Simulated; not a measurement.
# Li4O8W2, PBE: a self-consistent calculation at fixed positions

Program: an electronic-structure code (development build), plane waves with its own PAW datasets. The cell is a known structure type with other elements put in, then strained and with its atoms displaced. It was generated, and needn't be a real material.

## Input

Lengths are in Å, energies in eV and positions fractional. Keys for the starting density, mixing and convergence are left out.

```yaml
crystal:
  lattice:
    - [4.689987, 2.845918, 0.151825]
    - [4.899477, -3.189074, -2.0e-05]
    - [-0.028025, -0.129134, -4.984868]
  atoms:
    - { symbol: Li, position: [0.662468, 0.923413, 0.753841] }
    - { symbol: Li, position: [0.032262, 0.378149, 0.759643] }
    - { symbol: Li, position: [0.353824, 0.05275, 0.24867] }
    - { symbol: Li, position: [0.941226, 0.65318, 0.275059] }
    - { symbol: O, position: [0.251629, 0.986905, 0.885984] }
    - { symbol: O, position: [0.008259, 0.735046, 0.610186] }
    - { symbol: O, position: [0.758654, 0.002955, 0.118987] }
    - { symbol: O, position: [0.984543, 0.236759, 0.386624] }
    - { symbol: W, position: [0.330436, 0.681638, 0.747492] }
    - { symbol: W, position: [0.66348, 0.336411, 0.23555] }
    - { symbol: O, position: [0.471963, 0.296494, 0.556307] }
    - { symbol: O, position: [0.705224, 0.498962, 0.915341] }
    - { symbol: O, position: [0.501035, 0.733711, 0.432257] }
    - { symbol: O, position: [0.290981, 0.495391, 0.094606] }
kpoints:
  mp_grid: { grid: [4, 4, 4], shift: [0.0, 0.0, 0.0] }
magnetization:
  spin_polarized: false
scf:
  occupations: { method: fermi_dirac }
  lower_state_search: "off"
hamiltonian:
  pseudopotentials: { kind: paw }
  xc: pbe
basis:
  ecutwfc: 420
```

## Result

- Free energy: -26137.7284 eV per cell, -1866.9806 eV per atom (its zero depends on the PAW datasets)
- Energy extrapolated to zero smearing: -26137.7284 eV per cell
- Valence electrons: 88
- k-points at the start of the run: 36
- Spin: not polarised

Electrons near each atom are the smooth valence density's integral over a sphere (radii in Å: Li 1.40, O 0.95, W 1.40). The spheres may overlap, only waves up to 11 Å⁻¹ are summed, and the values aren't ionic charges.

| Atom | Electrons |
|---|---|
| Li 1 | 3.33 |
| Li 2 | 3.38 |
| Li 3 | 3.52 |
| Li 4 | 3.62 |
| O 5 | 5.75 |
| O 6 | 5.85 |
| O 7 | 5.70 |
| O 8 | 5.83 |
| W 9 | 13.52 |
| W 10 | 13.60 |
| O 11 | 5.68 |
| O 12 | 5.84 |
| O 13 | 5.71 |
| O 14 | 5.78 |

Long-wave Fourier components of the smooth valence density, as its integral over the cell times exp(-iG·r), in electrons:

| h k l | d, Å | Re | Im |
|---|---|---|---|
| 0 1 0 | 5.266 | -10.9 | 1.52 |
| 0 0 1 | 4.979 | -0.51 | -0.84 |
| 1 0 0 | 4.938 | -11.2 | -0.41 |
| 1 1 0 | 4.785 | 18.2 | -0.52 |
| 0 1 1 | 3.678 | -16.1 | -1.46 |
| 1 0 -1 | 3.608 | -15.7 | 0.70 |
| 0 1 -1 | 3.560 | 17.0 | -0.74 |
| 1 1 -1 | 3.492 | -0.36 | 0.08 |
| 1 0 1 | 3.413 | 12.9 | 1.88 |
| 1 1 1 | 3.409 | 4.16 | -1.35 |
| 1 -1 0 | 3.009 | -5.84 | -0.24 |
| 1 2 0 | 2.905 | -10.3 | -2.57 |
| 2 1 0 | 2.739 | -10.1 | 0.67 |
| 1 -1 -1 | 2.637 | -1.24 | 0.61 |

This state isn't known to be the ground state.
